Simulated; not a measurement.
# PbBiBr3, r2SCAN: a self-consistent calculation at fixed positions

Program: an electronic-structure code (development build), plane waves with its own PAW datasets. The cell is a known structure type with other elements put in, then strained and with its atoms displaced. It was generated, and needn't be a real material.

## Input

Lengths are in Å, energies in eV and positions fractional. Keys for the starting density, mixing and convergence are left out.

```yaml
crystal:
  lattice:
    - [5.379359, 0.00506, -0.05863]
    - [0.00506, 5.296114, -0.030308]
    - [-0.05863, -0.030308, 5.3776]
  atoms:
    - { symbol: Pb, position: [0.493102, 0.508045, 0.509541] }
    - { symbol: Bi, position: [0.004642, 0.002513, 0.007607] }
    - { symbol: Br, position: [0.002414, 0.508868, 0.499388] }
    - { symbol: Br, position: [0.505958, 0.997089, 0.496789] }
    - { symbol: Br, position: [0.495955, 0.500963, 0.003364] }
kpoints:
  mp_grid: { grid: [4, 4, 4], shift: [0.0, 0.5, 0.5] }
magnetization:
  spin_polarized: false
scf:
  occupations: { method: fermi_dirac }
  lower_state_search: "off"
hamiltonian:
  pseudopotentials: { kind: paw }
  xc: r2scan
basis:
  ecutwfc: 500
```

## Result

- Free energy: -32710.4781 eV per cell, -6542.0956 eV per atom (its zero depends on the PAW datasets)
- Energy extrapolated to zero smearing: -32710.4086 eV per cell
- Valence electrons: 50
- k-points at the start of the run: 32
- Spin: not polarised

Electrons near each atom are the smooth valence density's integral over a sphere (radii in Å: Pb 1.40, Bi 1.40, Br 1.40). The spheres may overlap, only waves up to 11 Å⁻¹ are summed, and the values aren't ionic charges.

| Atom | Electrons |
|---|---|
| Pb 1 | 12.17 |
| Bi 2 | 12.54 |
| Br 3 | 6.17 |
| Br 4 | 6.19 |
| Br 5 | 6.16 |

Long-wave Fourier components of the smooth valence density, as its integral over the cell times exp(-iG·r), in electrons:

| h k l | d, Å | Re | Im |
|---|---|---|---|
| 1 0 0 | 5.378 | -4.58 | -0.83 |
| 0 0 1 | 5.376 | -4.57 | -0.14 |
| 0 1 0 | 5.296 | -4.51 | 0.79 |
| 1 0 -1 | 3.845 | 14.7 | 0.78 |
| 0 1 -1 | 3.794 | 14.7 | 0.10 |
| 1 1 0 | 3.777 | 14.6 | -0.06 |
| 1 -1 0 | 3.770 | 14.6 | 0.90 |
| 1 0 1 | 3.762 | 14.6 | -0.93 |
| 0 1 1 | 3.752 | 14.5 | -1.85 |
| 1 1 -1 | 3.125 | 9.60 | -0.61 |
| 1 -1 -1 | 3.097 | 9.53 | -0.85 |
| 1 -1 1 | 3.076 | 9.33 | -0.69 |
| 1 1 1 | 3.057 | 9.22 | -0.43 |
| 2 0 0 | 2.689 | 20.4 | 0.03 |

This state isn't known to be the ground state.
